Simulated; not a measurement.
# Li2N2Zn2, PBE: a self-consistent calculation at fixed positions

Program: an electronic-structure code (development build), plane waves with its own PAW datasets. The cell is a crystal's, with a point defect. It was generated, and needn't be a real material.

## Input

Lengths are in Å, energies in eV and positions fractional. Keys for the starting density, mixing and convergence are left out.

```yaml
crystal:
  lattice:
    - [-2.471061, 5.003394, 2.487077]
    - [2.474609, 0.008678, 2.473268]
    - [2.49229, 2.516812, -0.009002]
  atoms:
    - { symbol: Li, position: [0.008568, 0.995375, 0.998629] }
    - { symbol: "N", position: [0.494776, 0.503932, 0.99572] }
    - { symbol: Zn, position: [0.371071, 0.11516, 0.76275] }
    - { symbol: Zn, position: [0.87909, 0.61392, 0.755133] }
    - { symbol: "N", position: [0.129126, 0.3726, 0.241418] }
    - { symbol: Li, position: [0.637687, 0.880669, 0.250345] }
kpoints:
  mp_grid: { grid: [3, 6, 6], shift: [0.5, 0.0, 0.5] }
magnetization:
  spin_polarized: false
scf:
  occupations: { method: gaussian, width: 0.0772 }
  lower_state_search: "off"
hamiltonian:
  pseudopotentials: { kind: paw }
  xc: pbe
basis:
  ecutwfc: 420
```

## Result

- Free energy: -7811.8359 eV per cell, -1301.9726 eV per atom (its zero depends on the PAW datasets)
- Energy extrapolated to zero smearing: -7811.8357 eV per cell
- Valence electrons: 40
- k-points at the start of the run: 54
- Spin: not polarised

Electrons near each atom are the smooth valence density's integral over a sphere (radii in Å: Li 1.40, N 1.02, Zn 1.40). The spheres may overlap, only waves up to 11 Å⁻¹ are summed, and the values aren't ionic charges.

| Atom | Electrons |
|---|---|
| Li 1 | 4.06 |
| N 2 | 4.71 |
| Zn 3 | 11.43 |
| Zn 4 | 11.40 |
| N 5 | 4.55 |
| Li 6 | 3.36 |

Long-wave Fourier components of the smooth valence density, as the integral over the cell of the density times exp(-iG·r), in electrons:

| h k l | d, Å | Re | Im |
|---|---|---|---|
| 1 0 0 | 5.747 | -0.10 | -2.01 |
| 1 0 1 | 3.027 | -2.43 | -1.55 |
| 0 1 1 | 2.997 | -2.46 | 0.59 |
| 0 1 0 | 2.989 | -2.52 | -1.07 |
| 0 0 1 | 2.890 | 6.21 | 11.5 |
| 1 1 1 | 2.876 | 5.32 | -11.3 |
| 2 0 0 | 2.873 | 4.78 | 11.2 |
| 1 -1 0 | 2.863 | 4.19 | -11.3 |
| 2 0 1 | 2.507 | -15.0 | 1.15 |
| 1 -1 -1 | 2.482 | -14.9 | 0.33 |
| 1 1 0 | 2.481 | -14.9 | -0.86 |
| 1 0 -1 | 2.289 | -0.72 | 0.00 |
| 2 1 1 | 2.288 | -0.78 | 0.45 |
| 2 -1 0 | 2.278 | -0.93 | -0.24 |

This state isn't known to be the ground state.
